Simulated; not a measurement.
# NiO2H2, a composed functional: a self-consistent calculation at fixed positions

Program: an electronic-structure code (development build), plane waves with its own PAW datasets. The cell is strained, with displaced atoms. It was generated, and needn't be a real material.

## Input

Lengths are in Å, energies in eV and positions fractional. Keys for the starting density, mixing and convergence are left out.

```yaml
crystal:
  lattice:
    - [3.06655, -0.013777, -0.007729]
    - [-1.545206, 2.748175, -0.014655]
    - [-0.011386, -0.031502, 4.599256]
  atoms:
    - { symbol: Ni, position: [0.030803, 0.00243, 0.003641], spin: 2.0 }
    - { symbol: O, position: [0.362547, 0.664172, 0.204217] }
    - { symbol: O, position: [0.647885, 0.310765, 0.787445] }
    - { symbol: H, position: [0.351295, 0.658456, 0.45759] }
    - { symbol: H, position: [0.673678, 0.338909, 0.557857] }
kpoints:
  mp_grid: { grid: [7, 7, 4], shift: [0, 0, 0] }
magnetization:
  spin_polarized: true
scf:
  occupations: { method: fermi_dirac }
hamiltonian:
  pseudopotentials: { kind: paw }
  xc:
    exchange: pbe
    correlation: pbe
    exx: { coeff: 0.102, omega: 0.12 }
basis:
  ecutwfc: 420
```

## Result

- Free energy: -7004.3384 eV per cell, -1400.8677 eV per atom (its zero depends on the PAW datasets)
- Energy extrapolated to zero smearing: -7004.3384 eV per cell
- Valence electrons: 32
- k-points at the start of the run: 99
- Spin: collinear
- Total spin moment of the cell: about 2.0 μB

Electrons near each atom are the smooth valence density's integral over a sphere (radii in Å: Ni 1.38, O 0.95, H 0.66). The spheres may overlap, only waves up to 11 Å⁻¹ are summed, and the values aren't ionic charges. The spin moments are the program's own, from other spheres that don't overlap.

| Atom | Electrons | Spin moment, μB |
|---|---|---|
| Ni 1 | 17.88 | 1.62 |
| O 2 | 5.74 | 0.10 |
| O 3 | 5.81 | 0.08 |
| H 4 | 0.69 | 0.00 |
| H 5 | 0.85 | 0.00 |

Long-wave Fourier components of the smooth valence density, as its integral over the cell times exp(-iG·r), in electrons:

| h k l | d, Å | Re | Im |
|---|---|---|---|
| 0 0 1 | 4.599 | 17.0 | -0.21 |
| 0 1 0 | 2.741 | 8.70 | -0.51 |
| 1 -1 0 | 2.686 | 8.72 | -1.86 |
| 1 0 0 | 2.666 | 6.89 | -2.22 |
| 0 1 -1 | 2.369 | 4.80 | -0.27 |
| 0 1 1 | 2.341 | 17.8 | 0.10 |
| 1 -1 1 | 2.322 | 17.5 | -2.89 |
| 1 0 -1 | 2.318 | 16.4 | -2.25 |
| 1 -1 -1 | 2.317 | 4.60 | -0.83 |
| 0 0 2 | 2.299 | 5.86 | -0.92 |
| 1 0 1 | 2.296 | 4.99 | -2.49 |
| 0 1 -2 | 1.774 | 9.24 | 0.29 |
| 1 0 -2 | 1.751 | 13.2 | -1.78 |
| 0 1 2 | 1.750 | 12.8 | 0.01 |

This state isn't known to be the ground state.
